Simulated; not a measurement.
# Cu2Cs2Si2, LDA: a self-consistent calculation at fixed positions

Program: an electronic-structure code (development build), plane waves with its own PAW datasets. The cell is a known structure type with other elements put in, at an estimated volume. It was generated, and needn't be a real material.

## Input

Lengths are in Å, energies in eV and positions fractional. Keys for the starting density, mixing and convergence are left out.

```yaml
crystal:
  lattice:
    - [4.564633, 0.0, 0.0]
    - [-2.282316, 3.953091, 0.0]
    - [0.0, 0.0, 8.198067]
  atoms:
    - { symbol: Cu, position: [0.3333, 0.6667, 0.25] }
    - { symbol: Cu, position: [0.6666, 0.3333, 0.75] }
    - { symbol: Cs, position: [0.0, 0.0, 0.0] }
    - { symbol: Cs, position: [0.0, 0.0, 0.5] }
    - { symbol: Si, position: [0.3333, 0.6667, 0.75] }
    - { symbol: Si, position: [0.6666, 0.3333, 0.25] }
kpoints:
  mp_grid: { grid: [5, 5, 3], shift: [0.0, 0.0, 0.0] }
magnetization:
  spin_polarized: false
scf:
  occupations: { method: methfessel_paxton, width: 0.0825 }
  lower_state_search: "off"
hamiltonian:
  pseudopotentials: { kind: paw }
  xc: lda
basis:
  ecutwfc: 420
```

## Result

- Free energy: -25334.5171 eV per cell, -4222.4195 eV per atom (its zero depends on the PAW datasets)
- Energy extrapolated to zero smearing: -25334.5149 eV per cell
- Valence electrons: 64
- k-points at the start of the run: 18
- Spin: not polarised

Electrons near each atom are the smooth valence density's integral over a sphere (radii in Å: Cu 1.40, Cs 1.40, Si 1.40). The spheres may overlap, only waves up to 11 Å⁻¹ are summed, and the values aren't ionic charges.

| Atom | Electrons |
|---|---|
| Cu 1 | 18.36 |
| Cu 2 | 18.36 |
| Cs 3 | 6.71 |
| Cs 4 | 6.71 |
| Si 5 | 3.01 |
| Si 6 | 3.01 |

Long-wave Fourier components of the smooth valence density, as its integral over the cell times exp(-iG·r), in electrons:

| h k l | d, Å | Re | Im |
|---|---|---|---|
| 0 0 2 | 4.099 | -27.2 | 0.00 |
| 0 1 0 | 3.953 | -8.77 | 0.00 |
| 1 0 0 | 3.953 | -8.78 | -0.01 |
| 1 -1 0 | 3.953 | -8.78 | -0.01 |
| 0 1 1 | 3.561 | 24.3 | 0.00 |
| 0 1 -1 | 3.561 | -24.3 | 0.00 |
| 1 0 1 | 3.561 | -24.3 | -0.01 |
| 1 0 -1 | 3.561 | 24.3 | 0.01 |
| 1 -1 1 | 3.561 | 24.3 | 0.01 |
| 1 -1 -1 | 3.561 | -24.3 | -0.01 |
| 0 1 2 | 2.845 | 20.4 | 0.00 |
| 0 1 -2 | 2.845 | 20.4 | 0.00 |
| 1 0 2 | 2.845 | 20.4 | 0.00 |
| 1 0 -2 | 2.845 | 20.4 | 0.00 |

This state isn't known to be the ground state.
